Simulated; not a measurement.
# Pd3Tl3Ce3, PBE: a self-consistent calculation at fixed positions

Program: an electronic-structure code (development build), plane waves with its own PAW datasets. The cell is strained, with displaced atoms. It was generated, and needn't be a real material.

## Input

Lengths are in Å, energies in eV and positions fractional. Keys for the starting density, mixing and convergence are left out.

```yaml
crystal:
  lattice:
    - [7.898151, 0.028792, -0.009433]
    - [-3.924141, 6.891066, 0.053141]
    - [-0.004768, 0.028265, 3.919852]
  atoms:
    - { symbol: Pd, position: [0.992324, 0.000204, 0.475914] }
    - { symbol: Tl, position: [0.244497, 0.008824, 0.043339] }
    - { symbol: Tl, position: [0.751791, 0.765808, 0.983084] }
    - { symbol: Tl, position: [0.980743, 0.227924, 0.005014] }
    - { symbol: Pd, position: [0.330268, 0.669754, 0.986442] }
    - { symbol: Pd, position: [0.685067, 0.354316, 0.018002] }
    - { symbol: Ce, position: [0.582732, 0.995688, 0.525679] }
    - { symbol: Ce, position: [0.42261, 0.429259, 0.488522] }
    - { symbol: Ce, position: [0.018233, 0.598998, 0.50217] }
kpoints:
  mp_grid: { grid: [3, 3, 5], shift: [0.5, 0.0, 0.5] }
magnetization:
  spin_polarized: false
scf:
  occupations: { method: fermi_dirac }
  lower_state_search: "off"
hamiltonian:
  pseudopotentials: { kind: paw }
  xc: pbe
basis:
  ecutwfc: 420
```

## Result

- Free energy: -74982.4771 eV per cell, -8331.3863 eV per atom (its zero depends on the PAW datasets)
- Energy extrapolated to zero smearing: -74982.1207 eV per cell
- Valence electrons: 129
- k-points at the start of the run: 23
- Spin: not polarised

Electrons near each atom are the smooth valence density's integral over a sphere (radii in Å: Pd 1.40, Tl 1.40, Ce 1.40). The spheres may overlap, only waves up to 11 Å⁻¹ are summed, and the values aren't ionic charges.

| Atom | Electrons |
|---|---|
| Pd 1 | 17.48 |
| Tl 2 | 11.44 |
| Tl 3 | 11.46 |
| Tl 4 | 11.46 |
| Pd 5 | 17.32 |
| Pd 6 | 17.25 |
| Ce 7 | 9.32 |
| Ce 8 | 9.30 |
| Ce 9 | 9.32 |

Long-wave Fourier components of the smooth valence density, as its integral over the cell times exp(-iG·r), in electrons:

| h k l | d, Å | Re | Im |
|---|---|---|---|
| 0 1 0 | 6.905 | 5.52 | 2.52 |
| 1 0 0 | 6.878 | 6.35 | 2.05 |
| 1 -1 0 | 6.835 | 5.07 | 2.13 |
| 1 1 0 | 3.990 | 27.8 | -6.27 |
| 1 -2 0 | 3.965 | 26.9 | -0.30 |
| 2 -1 0 | 3.949 | 22.5 | 5.65 |
| 0 0 1 | 3.920 | 20.3 | -3.51 |
| 0 2 0 | 3.452 | 6.15 | -0.63 |
| 2 0 0 | 3.439 | 0.41 | 2.79 |
| 0 1 1 | 3.430 | -16.8 | -2.81 |
| 2 -2 0 | 3.417 | 3.56 | 1.09 |
| 1 -1 -1 | 3.414 | -8.63 | 2.07 |
| 1 0 1 | 3.413 | -12.8 | -0.96 |
| 1 0 -1 | 3.398 | -10.5 | 4.12 |

This state isn't known to be the ground state.
